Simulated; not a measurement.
# SrN2CHg2Se2, a composed functional: a self-consistent calculation at fixed positions

Program: an electronic-structure code (development build), plane waves with its own PAW datasets. The cell is a stack of two films. It was generated, and needn't be a real material.

## Input

Lengths are in Å, energies in eV and positions fractional. Keys for the starting density, mixing and convergence are left out.

```yaml
crystal:
  lattice:
    - [4.114428, -0.050575, -0.010176]
    - [2.10101, -3.578002, -0.007331]
    - [-0.031314, 0.007968, 12.530941]
  atoms:
    - { symbol: Sr, position: [0.461049, 0.947723, 0.146745] }
    - { symbol: "N", position: [0.130676, 0.609751, 0.042486] }
    - { symbol: "N", position: [0.810698, 0.26178, 0.251854] }
    - { symbol: C, position: [0.826155, 0.262085, 0.350495] }
    - { symbol: Hg, position: [0.762139, 0.109782, 0.768838] }
    - { symbol: Hg, position: [0.800374, 0.094196, 0.484941] }
    - { symbol: Se, position: [0.124391, 0.420101, 0.90327] }
    - { symbol: Se, position: [0.453059, 0.775064, 0.630745] }
kpoints:
  mp_grid: { grid: [5, 5, 2], shift: [0.5, 0.0, 0.5] }
magnetization:
  spin_polarized: false
scf:
  occupations: { method: gaussian, width: 0.0173 }
  lower_state_search: "off"
hamiltonian:
  pseudopotentials: { kind: paw }
  xc: { exchange: rpbe, correlation: pbe }
basis:
  ecutwfc: 420
```

## Result

- Free energy: -43179.3400 eV per cell, -5397.4175 eV per atom (its zero depends on the PAW datasets)
- Energy extrapolated to zero smearing: -43179.3394 eV per cell
- Valence electrons: 96
- k-points at the start of the run: 25
- Spin: not polarised

Electrons near each atom are the smooth valence density's integral over a sphere (radii in Å: Sr 1.40, N 1.02, C 1.06, Hg 1.40, Se 1.40). The spheres may overlap, only waves up to 11 Å⁻¹ are summed, and the values aren't ionic charges.

| Atom | Electrons |
|---|---|
| Sr 1 | 8.02 |
| N 2 | 4.66 |
| N 3 | 5.22 |
| C 4 | 4.58 |
| Hg 5 | 18.47 |
| Hg 6 | 18.79 |
| Se 7 | 15.00 |
| Se 8 | 14.84 |

Long-wave Fourier components of the smooth valence density, as its integral over the cell times exp(-iG·r), in electrons:

| h k l | d, Å | Re | Im |
|---|---|---|---|
| 0 0 1 | 12.531 | -6.70 | 21.0 |
| 0 0 2 | 6.265 | 0.49 | -0.14 |
| 0 0 3 | 4.177 | -13.4 | -0.55 |
| 1 1 0 | 3.598 | 12.0 | 8.09 |
| 0 1 0 | 3.552 | 15.8 | -12.9 |
| 1 0 0 | 3.522 | 2.34 | 17.2 |
| 1 1 -1 | 3.463 | -17.8 | 4.24 |
| 1 1 1 | 3.454 | -30.7 | 7.87 |
| 0 1 -1 | 3.418 | -18.2 | -3.22 |
| 0 1 1 | 3.416 | -20.4 | 1.14 |
| 1 0 -1 | 3.394 | 10.6 | -18.7 |
| 1 0 1 | 3.388 | 7.29 | -22.2 |
| 0 0 4 | 3.133 | 2.93 | 5.63 |
| 1 1 -2 | 3.127 | 11.7 | 7.64 |

This state isn't known to be the ground state.
